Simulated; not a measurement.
# Se2CrAu, PBEsol +U: a self-consistent calculation at fixed positions

Program: an electronic-structure code (development build), plane waves with its own PAW datasets. The cell is a known structure type with other elements put in, at an estimated volume. It was generated, and needn't be a real material.

## Input

Lengths are in Å, energies in eV and positions fractional. Keys for the starting density, mixing and convergence are left out.

```yaml
crystal:
  lattice:
    - [3.810405, 0.0, 0.0]
    - [-1.905202, 3.299908, 0.0]
    - [-1.905202, 1.099969, 6.692744]
  atoms:
    - { symbol: Se, position: [0.261, 0.739, 0.783] }
    - { symbol: Cr, position: [0.0, 0.0, 0.0] }
    - { symbol: Au, position: [0.144, 0.856, 0.432] }
    - { symbol: Se, position: [0.739, 0.261, 0.217] }
kpoints:
  mp_grid: { grid: [6, 6, 3], shift: [0.5, 0.5, 0.5] }
magnetization:
  spin_polarized: false
scf:
  occupations: { method: fermi_dirac }
  lower_state_search: "off"
hamiltonian:
  pseudopotentials: { kind: paw }
  xc: pbesol
  hubbard:
    projectors: all-electron-ortho-atomic
    sites: [{ species: Cr, l: d, u_eff: 3.65 }]
basis:
  ecutwfc: 420
```

## Result

- Free energy: -27200.3316 eV per cell, -6800.0829 eV per atom (its zero depends on the PAW datasets)
- Energy extrapolated to zero smearing: -27200.2820 eV per cell
- Valence electrons: 65
- k-points at the start of the run: 33
- Spin: not polarised

Electrons near each atom are the smooth valence density's integral over a sphere (radii in Å: Se 1.40, Cr 1.40, Au 1.40). The spheres may overlap, only waves up to 11 Å⁻¹ are summed, and the values aren't ionic charges.

| Atom | Electrons |
|---|---|
| Se 1 | 15.17 |
| Cr 2 | 13.13 |
| Au 3 | 17.94 |
| Se 4 | 15.18 |

Eigenvalues of the Hubbard occupation matrices (for one spin):

- Cr 2 3d: 0.13 0.26 0.32 0.84 0.94

Long-wave Fourier components of the smooth valence density, as its integral over the cell times exp(-iG·r), in electrons:

| h k l | d, Å | Re | Im |
|---|---|---|---|
| 0 0 1 | 6.693 | 3.16 | -7.02 |
| 0 0 2 | 3.346 | -2.80 | 9.65 |
| 0 1 0 | 3.256 | 15.9 | 9.81 |
| 1 -1 -1 | 3.256 | 15.9 | 9.81 |
| 1 0 0 | 3.256 | 15.9 | -9.81 |
| 0 1 1 | 3.135 | -15.4 | -11.8 |
| 1 0 -1 | 3.135 | -15.4 | 11.8 |
| 1 -1 0 | 3.135 | -15.3 | -11.8 |
| 0 1 -1 | 2.757 | 18.9 | -4.95 |
| 1 0 1 | 2.757 | 18.9 | 4.95 |
| 1 -1 -2 | 2.757 | 18.9 | -4.94 |
| 0 1 2 | 2.550 | -0.12 | 9.73 |
| 1 0 -2 | 2.550 | -0.12 | -9.73 |
| 1 -1 1 | 2.550 | -0.09 | 9.73 |

A later search on this cell and these settings reached a lower state, so the state above isn't the ground state.
